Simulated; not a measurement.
# SnLiI2, r2SCAN: a self-consistent calculation at fixed positions

Program: an electronic-structure code (development build), plane waves with its own PAW datasets. The cell is a known structure type with other elements put in, then strained and with its atoms displaced. It was generated, and needn't be a real material.

## Input

Lengths are in Å, energies in eV and positions fractional. Keys for the starting density, mixing and convergence are left out.

```yaml
crystal:
  lattice:
    - [0.026798, 4.031328, 4.012809]
    - [3.889999, 0.069172, 3.970435]
    - [3.938298, 4.037255, 0.020872]
  atoms:
    - { symbol: Sn, position: [0.011865, 0.002148, 0.008883] }
    - { symbol: Li, position: [0.535436, 0.460136, 0.468476] }
    - { symbol: I, position: [0.239351, 0.26831, 0.246788] }
    - { symbol: I, position: [0.762129, 0.751709, 0.750799] }
kpoints:
  mp_grid: { grid: [4, 4, 4], shift: [0.0, 0.5, 0.5] }
magnetization:
  spin_polarized: false
scf:
  occupations: { method: fermi_dirac, width: 0.0285 }
  lower_state_search: "off"
hamiltonian:
  pseudopotentials: { kind: paw }
  xc: r2scan
basis:
  ecutwfc: 500
```

## Result

- Free energy: -21301.2727 eV per cell, -5325.3182 eV per atom (its zero depends on the PAW datasets)
- Energy extrapolated to zero smearing: -21301.2699 eV per cell
- Valence electrons: 51
- k-points at the start of the run: 32
- Spin: not polarised

Electrons near each atom are the smooth valence density's integral over a sphere (radii in Å: Sn 1.40, Li 1.40, I 1.40). The spheres may overlap, only waves up to 11 Å⁻¹ are summed, and the values aren't ionic charges.

| Atom | Electrons |
|---|---|
| Sn 1 | 11.96 |
| Li 2 | 2.23 |
| I 3 | 15.09 |
| I 4 | 15.09 |

Long-wave Fourier components of the smooth valence density, as its integral over the cell times exp(-iG·r), in electrons:

| h k l | d, Å | Re | Im |
|---|---|---|---|
| 1 1 1 | 4.617 | 7.64 | -1.97 |
| 0 0 1 | 4.586 | 8.87 | -1.02 |
| 1 0 0 | 4.575 | 10.4 | -0.31 |
| 0 1 0 | 4.511 | 7.15 | -0.60 |
| 1 0 1 | 3.999 | -13.0 | -1.41 |
| 1 1 0 | 3.981 | -12.9 | 0.87 |
| 0 1 1 | 3.900 | -13.0 | 1.57 |
| 2 1 1 | 2.844 | 28.4 | -2.90 |
| 1 1 2 | 2.819 | 28.1 | -1.79 |
| 0 1 -1 | 2.799 | 28.2 | -0.92 |
| 1 0 -1 | 2.794 | 28.0 | -1.08 |
| 1 2 1 | 2.778 | 27.7 | -2.70 |
| 1 -1 0 | 2.766 | 27.6 | -0.15 |
| 2 1 2 | 2.427 | 6.71 | -2.23 |

This state isn't known to be the ground state.
